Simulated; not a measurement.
# HSnTlCa, a composed functional: a self-consistent calculation at fixed positions

Program: an electronic-structure code (development build), plane waves with its own PAW datasets. The cell is a known structure type with other elements put in, at an estimated volume, with no exact symmetry. It was generated, and needn't be a real material.

## Input

Lengths are in Å, energies in eV and positions fractional. Keys for the starting density, mixing and convergence are left out.

```yaml
crystal:
  lattice:
    - [2.29960351, 3.92982197, -0.05426561]
    - [-2.28196331, 3.91963725, -0.02275917]
    - [-0.03569324, -0.05037916, 5.17994007]
  atoms:
    - { symbol: H, position: [0.669584, 0.667768, 0.964294] }
    - { symbol: Sn, position: [0.345013, 0.318751, 0.446577] }
    - { symbol: Tl, position: [0.656388, 0.68382, 0.624443] }
    - { symbol: Ca, position: [0.018165, 0.990537, 0.996668] }
kpoints:
  mp_grid: { grid: [5, 5, 4], shift: [0.5, 0.5, 0.5] }
magnetization:
  spin_polarized: false
scf:
  occupations: { method: fermi_dirac }
  lower_state_search: "off"
hamiltonian:
  pseudopotentials: { kind: paw }
  xc:
    exchange: { pbe: { weight: 1.0, kappa: 0.631, mu: 0.2129 } }
    correlation: pbesol
basis:
  ecutwfc: 420
```

## Result

- Free energy: -19298.6111 eV per cell, -4824.6528 eV per atom (its zero depends on the PAW datasets)
- Energy extrapolated to zero smearing: -19298.6085 eV per cell
- Valence electrons: 38
- k-points at the start of the run: 50
- Spin: not polarised

Electrons near each atom are the smooth valence density's integral over a sphere (radii in Å: H 0.66, Sn 1.40, Tl 1.40, Ca 1.40). The spheres may overlap, only waves up to 11 Å⁻¹ are summed, and the values aren't ionic charges.

| Atom | Electrons |
|---|---|
| H 1 | 0.66 |
| Sn 2 | 12.37 |
| Tl 3 | 11.61 |
| Ca 4 | 8.35 |

Long-wave Fourier components of the smooth valence density, as its integral over the cell times exp(-iG·r), in electrons:

| h k l | d, Å | Re | Im |
|---|---|---|---|
| 0 0 1 | 5.179 | -9.44 | 3.83 |
| 1 0 0 | 3.964 | -4.26 | -1.01 |
| 0 1 0 | 3.949 | -1.49 | 0.07 |
| 1 1 0 | 3.924 | -3.63 | 0.08 |
| 1 0 -1 | 3.181 | 19.6 | 3.49 |
| 1 1 -1 | 3.157 | 5.44 | -2.22 |
| 0 1 1 | 3.143 | 3.46 | 2.70 |
| 0 1 -1 | 3.137 | 18.2 | 4.30 |
| 1 0 1 | 3.115 | 5.98 | 1.11 |
| 1 1 1 | 3.099 | 18.9 | -4.58 |
| 0 0 2 | 2.589 | 11.0 | -0.95 |
| 1 -1 0 | 2.291 | 15.6 | -0.93 |
| 2 1 0 | 2.276 | 15.6 | -0.97 |
| 1 2 0 | 2.268 | 15.5 | -0.04 |

This state isn't known to be the ground state.
